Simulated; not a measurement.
# W2, PBE: a self-consistent calculation at fixed positions

Program: an electronic-structure code (development build), plane waves with its own PAW datasets. The cell is a known structure type with other elements put in, at an estimated volume. It was generated, and needn't be a real material.

## Input

Lengths are in Å, energies in eV and positions fractional. Keys for the starting density, mixing and convergence are left out.

```yaml
crystal:
  lattice:
    - [1.7943718, 3.10794169, 0.0]
    - [-1.7943718, 3.10794169, 0.0]
    - [-1.7943718, 1.03597823, 3.13102268]
  atoms:
    - { symbol: W, position: [0.238, 0.524, 0.714], spin: 1, spin_axis: [-0.50531, -0.47046, 0.72342] }
    - { symbol: W, position: [0.762, 0.476, 0.286], spin: 1, spin_axis: [0.86854, -0.25595, -0.42442] }
kpoints:
  mp_grid: { grid: [6, 7, 6], shift: [0.5, 0.0, 0.5] }
magnetization:
  noncollinear: true
  spin_orbit: false
scf:
  occupations: { method: gaussian, width: 0.2579 }
hamiltonian:
  pseudopotentials: { kind: paw }
  xc: pbe
basis:
  ecutwfc: 420
```

## Result

- Free energy: -20766.5107 eV per cell, -10383.2554 eV per atom (its zero depends on the PAW datasets)
- Energy extrapolated to zero smearing: -20766.4871 eV per cell
- Valence electrons: 28
- k-points at the start of the run: 126
- Spin: spinor wavefunctions, with every site's spin moment under 0.01 μB

Electrons near each atom are the smooth valence density's integral over a sphere (radii in Å: W 1.40). The spheres may overlap, only waves up to 11 Å⁻¹ are summed, and the values aren't ionic charges.

| Atom | Electrons |
|---|---|
| W 1 | 12.87 |
| W 2 | 12.87 |

Long-wave Fourier components of the smooth valence density, as its integral over the cell times exp(-iG·r), in electrons:

| h k l | d, Å | Re | Im |
|---|---|---|---|
| 0 0 1 | 3.131 | -3.59 | 0.00 |
| 0 1 1 | 2.951 | 1.14 | 0.00 |
| 1 1 0 | 2.951 | 1.14 | 0.00 |
| 1 0 0 | 2.951 | 1.14 | 0.00 |
| 0 1 0 | 2.592 | -12.0 | 0.00 |
| 1 0 -1 | 2.592 | -12.0 | 0.00 |
| 1 1 1 | 2.592 | -12.0 | 0.00 |
| 0 1 2 | 1.874 | 6.46 | 0.00 |
| 1 0 1 | 1.874 | 6.47 | 0.00 |
| 1 1 -1 | 1.874 | 6.47 | 0.00 |
| 1 2 1 | 1.794 | 6.14 | 0.00 |
| 1 -1 -1 | 1.794 | 6.13 | 0.00 |
| 2 1 0 | 1.794 | 6.14 | 0.00 |
| 0 1 -1 | 1.608 | 1.64 | 0.00 |

This state isn't known to be the ground state.
